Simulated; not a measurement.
# Ag2S6Ta2, r2SCAN: a self-consistent calculation at fixed positions

Program: an electronic-structure code (development build), plane waves with its own PAW datasets. The cell is strained, with displaced atoms. It was generated, and needn't be a real material.

## Input

Lengths are in Å, energies in eV and positions fractional. Keys for the starting density, mixing and convergence are left out.

```yaml
crystal:
  lattice:
    - [3.397242, 0.000659, 0.032459]
    - [1.697249, -7.01204, -0.020776]
    - [-0.074511, -0.040786, -7.943133]
  atoms:
    - { symbol: Ag, position: [0.007637, 0.984367, 0.733657] }
    - { symbol: Ag, position: [0.926452, 0.005343, 0.257568] }
    - { symbol: S, position: [0.833417, 0.21714, 0.035953] }
    - { symbol: S, position: [0.133777, 0.783628, 0.528446] }
    - { symbol: S, position: [0.697576, 0.660503, 0.863005] }
    - { symbol: S, position: [0.283703, 0.374, 0.3298] }
    - { symbol: Ta, position: [0.341376, 0.456447, 0.004632] }
    - { symbol: Ta, position: [0.71503, 0.520153, 0.556095] }
    - { symbol: S, position: [0.692243, 0.658856, 0.196931] }
    - { symbol: S, position: [0.321946, 0.358103, 0.710447] }
kpoints:
  mp_grid: { grid: [5, 3, 3], shift: [0.0, 0.0, 0.5] }
magnetization:
  spin_polarized: false
scf:
  occupations: { method: fermi_dirac }
  lower_state_search: "off"
hamiltonian:
  pseudopotentials: { kind: paw }
  xc: r2scan
basis:
  ecutwfc: 500
```

## Result

- Free energy: -40536.2013 eV per cell, -4053.6201 eV per atom (its zero depends on the PAW datasets)
- Energy extrapolated to zero smearing: -40536.1885 eV per cell
- Valence electrons: 100
- k-points at the start of the run: 23
- Spin: not polarised

Electrons near each atom are the smooth valence density's integral over a sphere (radii in Å: Ag 1.40, S 1.32, Ta 1.40). The spheres may overlap, only waves up to 11 Å⁻¹ are summed, and the values aren't ionic charges.

| Atom | Electrons |
|---|---|
| Ag 1 | 18.11 |
| Ag 2 | 18.02 |
| S 3 | 5.78 |
| S 4 | 5.66 |
| S 5 | 5.52 |
| S 6 | 5.34 |
| Ta 7 | 11.51 |
| Ta 8 | 11.21 |
| S 9 | 5.28 |
| S 10 | 5.69 |

Long-wave Fourier components of the smooth valence density, as its integral over the cell times exp(-iG·r), in electrons:

| h k l | d, Å | Re | Im |
|---|---|---|---|
| 0 0 1 | 7.942 | -0.68 | 2.78 |
| 0 1 0 | 7.012 | 2.68 | 0.56 |
| 0 1 1 | 5.284 | -6.22 | -9.40 |
| 0 1 -1 | 5.229 | 0.24 | -3.74 |
| 0 0 2 | 3.971 | -16.3 | -7.78 |
| 0 2 0 | 3.506 | 31.9 | 4.45 |
| 0 1 2 | 3.471 | -34.0 | 0.43 |
| 0 1 -2 | 3.440 | -34.5 | -2.77 |
| 1 0 0 | 3.301 | 19.4 | 6.68 |
| 1 1 0 | 3.301 | 27.5 | 7.10 |
| 0 2 1 | 3.220 | -7.30 | -0.18 |
| 0 2 -1 | 3.195 | 0.64 | -3.50 |
| 1 0 -1 | 3.071 | -10.3 | -3.59 |
| 1 1 -1 | 3.066 | -6.70 | 4.85 |

This state isn't known to be the ground state.
